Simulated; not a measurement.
# PrNi2Si2, LDA: a self-consistent calculation at fixed positions

Program: an electronic-structure code (development build), plane waves with its own PAW datasets. The cell is strained, with displaced atoms. It was generated, and needn't be a real material.

## Input

Lengths are in Å, energies in eV and positions fractional. Keys for the starting density, mixing and convergence are left out.

```yaml
crystal:
  lattice:
    - [0.014116, 4.072292, -0.024163]
    - [4.02105, 0.014116, -0.069]
    - [2.099665, 2.071948, -4.795555]
  atoms:
    - { symbol: Pr, position: [0.069481, 0.022544, 0.978469], spin: 2, spin_axis: [-0.92569, 0.37801, -0.01447] }
    - { symbol: Ni, position: [0.791534, 0.232622, 0.511359], spin: 2, spin_axis: [0.10382, 0.26673, -0.95816] }
    - { symbol: Ni, position: [0.248743, 0.791588, 0.505276], spin: 2, spin_axis: [0.75747, -0.45949, 0.46379] }
    - { symbol: Si, position: [0.394818, 0.409291, 0.256305] }
    - { symbol: Si, position: [0.583666, 0.588112, 0.786478] }
kpoints:
  mp_grid: { grid: [5, 5, 4], shift: [0.0, 0.5, 0.5] }
magnetization:
  noncollinear: true
  spin_orbit: false
scf:
  occupations: { method: fermi_dirac }
hamiltonian:
  pseudopotentials: { kind: paw }
  xc: lda
basis:
  ecutwfc: 420
```

## Result

- Free energy: -19519.4900 eV per cell, -3903.8980 eV per atom (its zero depends on the PAW datasets)
- Energy extrapolated to zero smearing: -19519.3085 eV per cell
- Valence electrons: 57
- k-points at the start of the run: 100
- Spin: spinor wavefunctions
- Total spin moment of the cell: about (-1.7, 0.7, -0.1) μB

Electrons near each atom are the smooth valence density's integral over a sphere (radii in Å: Pr 1.40, Ni 1.38, Si 1.40). The spheres may overlap, only waves up to 11 Å⁻¹ are summed, and the values aren't ionic charges. The spin moments are the program's own, under a smooth weight round each atom that overlaps its neighbours', so an atom can show some of a neighbour's spin and they needn't add up to the total.

| Atom | Electrons | Spin moment (x, y, z), μB |
|---|---|---|
| Pr 1 | 10.56 | -1.54, 0.64, -0.06 |
| Ni 2 | 17.89 | 0.01, -0.01, 0.00 |
| Ni 3 | 17.90 | 0.00, 0.00, 0.00 |
| Si 4 | 3.75 | 0.00, 0.00, 0.00 |
| Si 5 | 3.76 | -0.01, 0.00, 0.00 |

Long-wave Fourier components of the smooth valence density, as its integral over the cell times exp(-iG·r), in electrons:

| h k l | d, Å | Re | Im |
|---|---|---|---|
| 0 0 1 | 4.747 | -22.5 | 2.83 |
| 1 0 1 | 3.758 | 0.22 | -1.27 |
| 0 1 1 | 3.748 | 0.26 | 0.86 |
| 1 0 0 | 3.726 | 7.63 | -3.85 |
| 0 1 0 | 3.656 | 9.63 | -1.46 |
| 1 1 1 | 2.870 | -19.3 | 4.44 |
| 1 -1 0 | 2.851 | -18.4 | -0.09 |
| 0 1 2 | 2.529 | 8.55 | -0.33 |
| 1 0 2 | 2.513 | 8.99 | -1.82 |
| 1 1 2 | 2.493 | 27.0 | -8.64 |
| 1 0 -1 | 2.485 | 1.03 | -1.88 |
| 1 -1 -1 | 2.462 | 27.0 | -1.60 |
| 0 1 -1 | 2.446 | -0.79 | -0.89 |
| 1 -1 1 | 2.427 | 26.6 | -2.95 |

This state isn't known to be the ground state. An open f shell has many self-consistent states, and a run often ends in a higher one.
